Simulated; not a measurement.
# Dy3Al3Au3, a composed functional: a self-consistent calculation at fixed positions

Program: an electronic-structure code (development build), plane waves with its own PAW datasets. The cell is a known structure type with other elements put in, at an estimated volume. It was generated, and needn't be a real material.

## Input

Lengths are in Å, energies in eV and positions fractional. Keys for the starting density, mixing and convergence are left out.

```yaml
crystal:
  lattice:
    - [3.6576, 6.335148, 0.0]
    - [-3.6576, 6.335148, 0.0]
    - [0.0, 0.0, 3.713754]
  atoms:
    - { symbol: Dy, position: [0.585, 0.415, 0.5] }
    - { symbol: Dy, position: [0.415, 0.0, 0.5] }
    - { symbol: Dy, position: [0.0, 0.585, 0.5] }
    - { symbol: Al, position: [0.245, 0.755, 0.0] }
    - { symbol: Al, position: [0.755, 0.0, 0.0] }
    - { symbol: Al, position: [0.0, 0.245, 0.0] }
    - { symbol: Au, position: [0.0, 0.0, 0.5] }
    - { symbol: Au, position: [0.3333, 0.3334, 0.0] }
    - { symbol: Au, position: [0.6667, 0.6666, 0.0] }
kpoints:
  mp_grid: { grid: [3, 3, 5], shift: [0.0, 0.0, 0.0] }
magnetization:
  spin_polarized: false
scf:
  occupations: { method: fermi_dirac }
  lower_state_search: "off"
hamiltonian:
  pseudopotentials: { kind: paw }
  xc:
    exchange: { pbe: { weight: 1.0, kappa: 0.567, mu: 0.1242 } }
    correlation: { pbe: { weight: 1.0, beta: 0.0508 } }
basis:
  ecutwfc: 420
```

## Result

- Free energy: -72040.5042 eV per cell, -8004.5005 eV per atom (its zero depends on the PAW datasets)
- Energy extrapolated to zero smearing: -72039.3727 eV per cell
- Valence electrons: 126
- k-points at the start of the run: 12
- Spin: not polarised

Electrons near each atom are the smooth valence density's integral over a sphere (radii in Å: Dy 1.40, Al 1.40, Au 1.40). The spheres may overlap, only waves up to 11 Å⁻¹ are summed, and the values aren't ionic charges.

| Atom | Electrons |
|---|---|
| Dy 1 | 18.05 |
| Dy 2 | 18.05 |
| Dy 3 | 18.05 |
| Al 4 | 2.21 |
| Al 5 | 2.21 |
| Al 6 | 2.21 |
| Au 7 | 18.20 |
| Au 8 | 18.08 |
| Au 9 | 18.08 |

Long-wave Fourier components of the smooth valence density, as the integral over the cell of the density times exp(-iG·r), in electrons:

| h k l | d, Å | Re | Im |
|---|---|---|---|
| 0 1 0 | 6.335 | -10.5 | 0.00 |
| 1 0 0 | 6.335 | -10.5 | 0.00 |
| 1 1 0 | 6.335 | -10.5 | 0.00 |
| 0 0 1 | 3.714 | -26.6 | 0.00 |
| 1 2 0 | 3.658 | 22.0 | -25.3 |
| 1 -1 0 | 3.658 | 22.0 | -25.3 |
| 2 1 0 | 3.658 | 22.0 | 25.3 |
| 0 1 1 | 3.204 | -14.5 | 0.00 |
| 0 1 -1 | 3.204 | -14.5 | 0.00 |
| 1 0 1 | 3.204 | -14.5 | 0.00 |
| 1 0 -1 | 3.204 | -14.5 | 0.00 |
| 1 1 1 | 3.204 | -14.5 | 0.00 |
| 1 1 -1 | 3.204 | -14.5 | 0.00 |
| 0 2 0 | 3.168 | 25.2 | 0.00 |

This state isn't known to be the ground state. Spin polarisation was switched off, and a magnetic state may lie much lower.
